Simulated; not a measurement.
# K2Ge2Lu2, r2SCAN: a self-consistent calculation at fixed positions

Program: an electronic-structure code (development build), plane waves with its own PAW datasets. The cell is a known structure type with other elements put in, then strained and with its atoms displaced. It was generated, and needn't be a real material.

## Input

Lengths are in Å, energies in eV and positions fractional. Keys for the starting density, mixing and convergence are left out.

```yaml
crystal:
  lattice:
    - [4.660551, 0.136503, -0.021542]
    - [0.136503, 4.616298, 0.021874]
    - [-0.037793, 0.038375, 8.490849]
  atoms:
    - { symbol: K, position: [0.987834, 0.515726, 0.641862] }
    - { symbol: K, position: [0.439041, 0.026651, 0.379875] }
    - { symbol: Ge, position: [0.936083, 0.460095, 0.207466] }
    - { symbol: Ge, position: [0.538665, 0.980079, 0.809102] }
    - { symbol: Lu, position: [0.027974, 0.9889, 0.99494] }
    - { symbol: Lu, position: [0.464207, 0.486064, 0.999487] }
kpoints:
  mp_grid: { grid: [4, 4, 2], shift: [0.5, 0.0, 0.5] }
magnetization:
  spin_polarized: false
scf:
  occupations: { method: fermi_dirac, width: 0.0387 }
  lower_state_search: "off"
hamiltonian:
  pseudopotentials: { kind: paw }
  xc: r2scan
basis:
  ecutwfc: 500
```

## Result

- Free energy: -41180.0392 eV per cell, -6863.3399 eV per atom (its zero depends on the PAW datasets)
- Energy extrapolated to zero smearing: -41180.0384 eV per cell
- Valence electrons: 96
- k-points at the start of the run: 16
- Spin: not polarised

Electrons near each atom are the smooth valence density's integral over a sphere (radii in Å: K 1.40, Ge 1.40, Lu 1.40). The spheres may overlap, only waves up to 11 Å⁻¹ are summed, and the values aren't ionic charges.

| Atom | Electrons |
|---|---|
| K 1 | 7.86 |
| K 2 | 7.85 |
| Ge 3 | 12.98 |
| Ge 4 | 13.10 |
| Lu 5 | 22.91 |
| Lu 6 | 22.91 |

Long-wave Fourier components of the smooth valence density, as its integral over the cell times exp(-iG·r), in electrons:

| h k l | d, Å | Re | Im |
|---|---|---|---|
| 0 0 1 | 8.490 | 44.5 | 1.12 |
| 1 0 0 | 4.654 | 0.05 | -2.68 |
| 0 1 0 | 4.610 | 0.28 | -2.32 |
| 0 0 2 | 4.245 | 20.6 | 3.49 |
| 1 0 -1 | 4.098 | -0.65 | 6.80 |
| 0 1 1 | 4.068 | -4.68 | 12.5 |
| 1 0 1 | 4.065 | -0.86 | -15.3 |
| 0 1 -1 | 4.035 | 5.91 | -12.9 |
| 1 1 0 | 3.376 | 5.92 | -2.48 |
| 1 -1 0 | 3.183 | 5.69 | -3.45 |
| 1 0 -2 | 3.151 | -5.00 | 8.09 |
| 0 1 2 | 3.138 | 1.54 | 23.8 |
| 1 1 1 | 3.138 | 27.8 | 1.56 |
| 1 1 -1 | 3.137 | 43.2 | 4.65 |

This state isn't known to be the ground state.
